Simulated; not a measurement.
# Br2Li2O4H8, r2SCAN: a self-consistent calculation at fixed positions

Program: an electronic-structure code (development build), plane waves with its own PAW datasets. The cell is a slab in vacuum. It was generated, and needn't be a real material.

## Input

Lengths are in Å, energies in eV and positions fractional. Keys for the starting density, mixing and convergence are left out.

```yaml
crystal:
  lattice:
    - [6.462451, 0.0, 0.0]
    - [2.87238, 5.8259, 0.0]
    - [0.0, 0.0, 16.169814]
  atoms:
    - { symbol: Br, position: [0.250144, 0.224495, 0.106033] }
    - { symbol: Br, position: [0.199375, 0.731007, 0.258619] }
    - { symbol: Li, position: [0.531392, 0.480098, 0.1289] }
    - { symbol: Li, position: [0.914667, 0.488904, 0.243521] }
    - { symbol: O, position: [0.755076, 0.297991, 0.026339] }
    - { symbol: O, position: [0.330215, 0.688873, 0.04268] }
    - { symbol: O, position: [0.73309, 0.260387, 0.226549] }
    - { symbol: O, position: [0.713233, 0.672618, 0.15302] }
    - { symbol: H, position: [0.878946, 0.317498, 0.030173] }
    - { symbol: H, position: [0.178185, 0.682989, 0.036166] }
    - { symbol: H, position: [0.710536, 0.278904, 0.274648] }
    - { symbol: H, position: [0.738732, 0.685888, 0.096165] }
    - { symbol: H, position: [0.86322, 0.1054, 0.209248] }
    - { symbol: H, position: [0.57027, 0.837069, 0.165135] }
    - { symbol: H, position: [0.801963, 0.128588, 0.022264] }
    - { symbol: H, position: [0.28434, 0.85248, 0.04141] }
kpoints:
  mp_grid: { grid: [3, 3, 1], shift: [0.5, 0.0, 0.0] }
magnetization:
  spin_polarized: false
scf:
  occupations: { method: fermi_dirac }
  lower_state_search: "off"
hamiltonian:
  pseudopotentials: { kind: paw }
  xc: r2scan
basis:
  ecutwfc: 500
```

## Result

- Free energy: -8403.2574 eV per cell, -525.2036 eV per atom (its zero depends on the PAW datasets)
- Energy extrapolated to zero smearing: -8403.2574 eV per cell
- Valence electrons: 52
- k-points at the start of the run: 5
- Spin: not polarised

Electrons near each atom are the smooth valence density's integral over a sphere (radii in Å: Br 1.40, Li 1.40, O 0.95, H 0.66). The spheres may overlap, only waves up to 11 Å⁻¹ are summed, and the values aren't ionic charges.

| Atom | Electrons |
|---|---|
| Br 1 | 6.09 |
| Br 2 | 6.07 |
| Li 3 | 3.01 |
| Li 4 | 2.58 |
| O 5 | 6.07 |
| O 6 | 5.98 |
| O 7 | 6.15 |
| O 8 | 5.97 |
| H 9 | 1.36 |
| H 10 | 0.95 |
| H 11 | 1.65 |
| H 12 | 1.11 |
| H 13 | 0.89 |
| H 14 | 0.79 |
| H 15 | 0.95 |
| H 16 | 1.05 |

Long-wave Fourier components of the smooth valence density, as its integral over the cell times exp(-iG·r), in electrons:

| h k l | d, Å | Re | Im |
|---|---|---|---|
| 0 0 1 | 16.170 | 28.2 | -33.4 |
| 0 0 2 | 8.085 | -3.20 | -23.5 |
| 0 1 0 | 5.826 | -10.5 | -1.10 |
| 1 0 0 | 5.796 | -2.67 | 4.26 |
| 1 1 0 | 5.502 | 14.6 | -6.88 |
| 0 1 1 | 5.481 | -5.24 | 4.38 |
| 0 1 -1 | 5.481 | -6.65 | -9.15 |
| 1 0 1 | 5.456 | -0.30 | 2.08 |
| 1 0 -1 | 5.456 | -8.39 | 1.21 |
| 0 0 3 | 5.390 | -1.40 | -3.02 |
| 1 1 1 | 5.208 | 3.93 | -13.2 |
| 1 1 -1 | 5.208 | 10.4 | 0.39 |
| 0 1 2 | 4.727 | -0.13 | 3.00 |
| 0 1 -2 | 4.727 | 1.29 | -7.52 |

This state isn't known to be the ground state.
